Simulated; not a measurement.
# Yb4Mg2Se7, a composed functional: a self-consistent calculation at fixed positions

Program: an electronic-structure code (development build), plane waves with its own PAW datasets. The cell is a crystal's, with a point defect. It was generated, and needn't be a real material.

## Input

Lengths are in Å, energies in eV and positions fractional. Keys for the starting density, mixing and convergence are left out.

```yaml
crystal:
  lattice:
    - [-0.081076, 5.772023, 5.807815]
    - [5.729329, -0.04179, 5.768528]
    - [5.73683, 5.740237, -0.04929]
  atoms:
    - { symbol: Yb, position: [0.611734, 0.628127, 0.640784] }
    - { symbol: Yb, position: [0.152454, 0.610351, 0.584538] }
    - { symbol: Yb, position: [0.60351, 0.635141, 0.145449] }
    - { symbol: Yb, position: [0.609357, 0.132149, 0.631071] }
    - { symbol: Mg, position: [0.996927, 0.993405, 0.011477] }
    - { symbol: Mg, position: [0.242355, 0.27629, 0.247542] }
    - { symbol: Se, position: [0.379946, 0.395863, 0.341649] }
    - { symbol: Se, position: [0.371605, 0.375027, 0.884634] }
    - { symbol: Se, position: [0.859595, 0.408853, 0.852103] }
    - { symbol: Se, position: [0.866427, 0.386921, 0.372109] }
    - { symbol: Se, position: [0.875661, 0.831242, 0.900757] }
    - { symbol: Se, position: [0.398913, 0.862941, 0.396474] }
    - { symbol: Se, position: [0.882291, 0.861336, 0.403868] }
kpoints:
  mp_grid: { grid: [3, 3, 3], shift: [0.0, 0.0, 0.0] }
magnetization:
  spin_polarized: false
scf:
  occupations: { method: cold, width: 0.0158 }
  lower_state_search: "off"
hamiltonian:
  pseudopotentials: { kind: paw }
  xc:
    exchange: { pbe: { weight: 1.0, kappa: 0.951, mu: 0.1296 } }
    correlation: { pbe: { weight: 1.0, beta: 0.0308 } }
basis:
  ecutwfc: 420
```

## Result

- Free energy: -96689.3541 eV per cell, -7437.6426 eV per atom (its zero depends on the PAW datasets)
- Energy extrapolated to zero smearing: -96689.3541 eV per cell
- Valence electrons: 228
- k-points at the start of the run: 14
- Spin: not polarised

Electrons near each atom are the smooth valence density's integral over a sphere (radii in Å: Yb 1.40, Mg 1.40, Se 1.40). The spheres may overlap, only waves up to 11 Å⁻¹ are summed, and the values aren't ionic charges.

| Atom | Electrons |
|---|---|
| Yb 1 | 22.08 |
| Yb 2 | 22.07 |
| Yb 3 | 22.07 |
| Yb 4 | 21.95 |
| Mg 5 | 8.73 |
| Mg 6 | 9.12 |
| Se 7 | 15.25 |
| Se 8 | 15.11 |
| Se 9 | 15.07 |
| Se 10 | 15.07 |
| Se 11 | 15.03 |
| Se 12 | 15.13 |
| Se 13 | 15.12 |

Long-wave Fourier components of the smooth valence density, as its integral over the cell times exp(-iG·r), in electrons:

| h k l | d, Å | Re | Im |
|---|---|---|---|
| 1 0 0 | 6.742 | -20.9 | 27.9 |
| 0 0 1 | 6.692 | -35.4 | 6.66 |
| 0 1 0 | 6.681 | -43.6 | 19.5 |
| 1 1 1 | 6.617 | -27.7 | -12.9 |
| 1 1 0 | 5.812 | -1.98 | 15.6 |
| 1 0 1 | 5.777 | -3.30 | 12.6 |
| 0 1 1 | 5.773 | 4.48 | -12.7 |
| 1 0 -1 | 4.128 | 30.2 | 4.87 |
| 1 -1 0 | 4.110 | 29.4 | 3.17 |
| 0 1 -1 | 4.101 | 1.76 | -5.71 |
| 2 1 1 | 4.093 | 27.5 | -5.46 |
| 1 2 1 | 4.065 | 2.79 | 0.65 |
| 1 1 2 | 4.058 | 1.50 | 13.0 |
| 2 1 0 | 3.518 | 40.7 | 21.7 |

This state isn't known to be the ground state.
